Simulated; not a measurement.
# ZrCd6Li2, a composed functional: a self-consistent calculation at fixed positions

Program: an electronic-structure code (development build), plane waves with its own PAW datasets. The cell is a known structure type with other elements put in, at an estimated volume. It was generated, and needn't be a real material.

## Input

Lengths are in Å, energies in eV and positions fractional. Keys for the starting density, mixing and convergence are left out.

```yaml
crystal:
  lattice:
    - [3.046538, 5.276754, 0.0]
    - [-3.046538, 5.276754, 0.0]
    - [0.0, 0.0, 5.706784]
  atoms:
    - { symbol: Zr, position: [0.0, 0.0, 0.0] }
    - { symbol: Cd, position: [0.6724, 0.3276, 0.255] }
    - { symbol: Cd, position: [0.0, 0.6724, 0.255] }
    - { symbol: Cd, position: [0.3276, 0.0, 0.255] }
    - { symbol: Cd, position: [0.0, 0.3276, 0.745] }
    - { symbol: Cd, position: [0.3276, 0.6724, 0.745] }
    - { symbol: Cd, position: [0.6724, 0.0, 0.745] }
    - { symbol: Li, position: [0.3333, 0.3334, 0.5] }
    - { symbol: Li, position: [0.6667, 0.6666, 0.5] }
kpoints:
  mp_grid: { grid: [4, 4, 3], shift: [0.0, 0.0, 0.5] }
magnetization:
  spin_polarized: false
scf:
  occupations: { method: cold, width: 0.0198 }
  lower_state_search: "off"
hamiltonian:
  pseudopotentials: { kind: paw }
  xc: { exchange: r2scan, correlation: pbe }
basis:
  ecutwfc: 500
```

## Result

- Free energy: -54202.8368 eV per cell, -6022.5374 eV per atom (its zero depends on the PAW datasets)
- Energy extrapolated to zero smearing: -54202.8367 eV per cell
- Valence electrons: 138
- k-points at the start of the run: 17
- Spin: not polarised

Electrons near each atom are the smooth valence density's integral over a sphere (radii in Å: Zr 1.40, Cd 1.40, Li 1.40). The spheres may overlap, only waves up to 11 Å⁻¹ are summed, and the values aren't ionic charges.

| Atom | Electrons |
|---|---|
| Zr 1 | 10.79 |
| Cd 2 | 18.88 |
| Cd 3 | 18.88 |
| Cd 4 | 18.88 |
| Cd 5 | 18.88 |
| Cd 6 | 18.88 |
| Cd 7 | 18.88 |
| Li 8 | 3.24 |
| Li 9 | 3.24 |

Long-wave Fourier components of the smooth valence density, as its integral over the cell times exp(-iG·r), in electrons:

| h k l | d, Å | Re | Im |
|---|---|---|---|
| 0 0 1 | 5.707 | 1.40 | 0.00 |
| 0 1 0 | 5.277 | 9.08 | 0.00 |
| 1 0 0 | 5.277 | 9.08 | 0.00 |
| 1 1 0 | 5.277 | 9.08 | 0.00 |
| 0 1 1 | 3.874 | 9.68 | 0.00 |
| 0 1 -1 | 3.874 | 9.68 | 0.00 |
| 1 0 1 | 3.874 | 9.68 | 0.00 |
| 1 0 -1 | 3.874 | 9.68 | 0.00 |
| 1 1 1 | 3.874 | 9.68 | 0.00 |
| 1 1 -1 | 3.874 | 9.68 | 0.00 |
| 1 -1 0 | 3.046 | -31.0 | 0.00 |
| 1 2 0 | 3.046 | -31.0 | 0.00 |
| 2 1 0 | 3.046 | -31.0 | 0.00 |
| 0 0 2 | 2.853 | -68.5 | 0.00 |

This state isn't known to be the ground state.
